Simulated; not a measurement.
# Sc2Au2Si2, PBE with spin-orbit coupling: a self-consistent calculation at fixed positions

Program: an electronic-structure code (development build), plane waves with its own PAW datasets. The cell is strained, with displaced atoms. It was generated, and needn't be a real material.

## Input

Lengths are in Å, energies in eV and positions fractional. Keys for the starting density, mixing and convergence are left out.

```yaml
crystal:
  lattice:
    - [4.180868, -0.00879, 0.032431]
    - [-2.098046, 3.615716, -0.002496]
    - [0.052381, 0.025588, 6.791472]
  atoms:
    - { symbol: Sc, position: [0.039077, 0.989014, 0.509831] }
    - { symbol: Au, position: [0.699655, 0.396141, 0.214264] }
    - { symbol: Au, position: [0.672689, 0.268646, 0.754957] }
    - { symbol: Sc, position: [0.030564, 0.016531, 0.027343] }
    - { symbol: Si, position: [0.413632, 0.642791, 0.269397] }
    - { symbol: Si, position: [0.370182, 0.709982, 0.750256] }
kpoints:
  mp_grid: { grid: [5, 5, 3], shift: [0.5, 0.5, 0.5] }
magnetization:
  noncollinear: true
  spin_orbit: true
scf:
  occupations: { method: fermi_dirac }
hamiltonian:
  pseudopotentials: { kind: paw_fr }
  xc: pbe
basis:
  ecutwfc: 420
```

## Result

- Free energy: -31917.9698 eV per cell, -5319.6616 eV per atom (its zero depends on the PAW datasets)
- Energy extrapolated to zero smearing: -31917.9320 eV per cell
- Valence electrons: 68
- k-points at the start of the run: 38
- Spin: spinor wavefunctions, with every site's spin moment under 0.01 μB

Electrons near each atom are the smooth valence density's integral over a sphere (radii in Å: Sc 1.40, Au 1.40, Si 1.40). The spheres may overlap, only waves up to 11 Å⁻¹ are summed, and the values aren't ionic charges.

| Atom | Electrons |
|---|---|
| Sc 1 | 9.60 |
| Au 2 | 18.43 |
| Au 3 | 18.35 |
| Sc 4 | 9.73 |
| Si 5 | 4.45 |
| Si 6 | 4.20 |

Long-wave Fourier components of the smooth valence density, as the integral over the cell of the density times exp(-iG·r), in electrons:

| h k l | d, Å | Re | Im |
|---|---|---|---|
| 0 0 1 | 6.791 | 3.84 | -0.60 |
| 1 -1 0 | 3.625 | -1.98 | -20.2 |
| 1 0 0 | 3.611 | 1.11 | 19.4 |
| 0 1 0 | 3.611 | 0.82 | -18.8 |
| 0 0 2 | 3.395 | -13.8 | -7.71 |
| 1 0 1 | 3.212 | -0.18 | 0.87 |
| 1 -1 1 | 3.211 | -5.17 | -9.43 |
| 0 1 1 | 3.199 | 2.37 | 4.63 |
| 1 -1 -1 | 3.185 | 3.18 | 6.37 |
| 0 1 -1 | 3.178 | -6.77 | -11.2 |
| 1 0 -1 | 3.166 | -1.57 | 5.86 |
| 1 0 2 | 2.495 | 21.0 | -19.8 |
| 1 -1 2 | 2.490 | 16.7 | 9.04 |
| 0 1 2 | 2.483 | 16.3 | 14.4 |

This state isn't known to be the ground state.
